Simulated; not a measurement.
# S4Mn4, r2SCAN with spin-orbit coupling: a self-consistent calculation at fixed positions

Program: an electronic-structure code (development build), plane waves with its own PAW datasets. The cell is a known structure type with other elements put in, at an estimated volume. It was generated, and needn't be a real material.

## Input

Lengths are in Å, energies in eV and positions fractional. Keys for the starting density, mixing and convergence are left out.

```yaml
crystal:
  lattice:
    - [1.728226, 2.993373, 0.0]
    - [-1.728226, 2.993373, 0.0]
    - [0.0, 0.0, 14.700312]
  atoms:
    - { symbol: S, position: [0.6667, 0.6666, 0.15] }
    - { symbol: S, position: [0.6666, 0.6667, 0.85] }
    - { symbol: Mn, position: [0.3333, 0.3334, 0.425], spin: 4.5, spin_axis: [0.0, 0.0, 1.0] }
    - { symbol: Mn, position: [0.3334, 0.3333, 0.575], spin: -4.5, spin_axis: [0.0, 0.0, 1.0] }
    - { symbol: Mn, position: [0.0, 0.0, 0.075], spin: 4.5, spin_axis: [0.0, 0.0, 1.0] }
    - { symbol: Mn, position: [0.0, 0.0, 0.925], spin: -4.5, spin_axis: [0.0, 0.0, 1.0] }
    - { symbol: S, position: [0.0, 0.0, 0.35] }
    - { symbol: S, position: [0.0, 0.0, 0.65] }
kpoints:
  mp_grid: { grid: [6, 6, 2], shift: [0.0, 0.0, 0.0] }
magnetization:
  noncollinear: true
  spin_orbit: true
scf:
  occupations: { method: fermi_dirac }
hamiltonian:
  pseudopotentials: { kind: paw_fr }
  xc: r2scan
basis:
  ecutwfc: 500
```

## Result

- Free energy: -19236.1781 eV per cell, -2404.5223 eV per atom (its zero depends on the PAW datasets)
- Energy extrapolated to zero smearing: -19236.0961 eV per cell
- Valence electrons: 84
- k-points at the start of the run: 42
- Spin: spinor wavefunctions
- Total spin moment of the cell: about (0.0, 0.0, 0.0) μB

Electrons near each atom are the smooth valence density's integral over a sphere (radii in Å: S 1.32, Mn 1.40). The spheres may overlap, only waves up to 11 Å⁻¹ are summed, and the values aren't ionic charges. The spin moments are the program's own, under a smooth weight round each atom that overlaps its neighbours', so an atom can show some of a neighbour's spin and they needn't add up to the total.

| Atom | Electrons | Spin moment (x, y, z), μB |
|---|---|---|
| S 1 | 5.49 | 0.00, 0.00, 0.18 |
| S 2 | 5.49 | 0.00, 0.00, -0.18 |
| Mn 3 | 14.61 | 0.00, 0.00, 3.40 |
| Mn 4 | 14.61 | 0.00, 0.00, -3.40 |
| Mn 5 | 14.61 | 0.00, 0.00, 3.40 |
| Mn 6 | 14.61 | 0.00, 0.00, -3.40 |
| S 7 | 5.49 | 0.00, 0.00, 0.19 |
| S 8 | 5.49 | 0.00, 0.00, -0.19 |

Long-wave Fourier components of the smooth valence density, as its integral over the cell times exp(-iG·r), in electrons:

| h k l | d, Å | Re | Im |
|---|---|---|---|
| 0 0 2 | 7.350 | 26.1 | 0.00 |
| 0 0 4 | 3.675 | -25.5 | 0.00 |
| 0 1 0 | 2.993 | 13.0 | -13.3 |
| 1 0 0 | 2.993 | 13.0 | -13.3 |
| 1 1 0 | 2.993 | 13.0 | 13.3 |
| 0 1 1 | 2.933 | 22.7 | 18.4 |
| 0 1 -1 | 2.933 | 22.7 | 18.4 |
| 1 0 1 | 2.933 | 22.7 | 18.4 |
| 1 0 -1 | 2.933 | 22.7 | 18.4 |
| 1 1 1 | 2.933 | 22.7 | -18.4 |
| 1 1 -1 | 2.933 | 22.7 | -18.4 |
| 0 1 2 | 2.772 | 5.15 | -11.2 |
| 0 1 -2 | 2.772 | 5.16 | -11.2 |
| 1 0 2 | 2.772 | 5.16 | -11.2 |

This state isn't known to be the ground state.
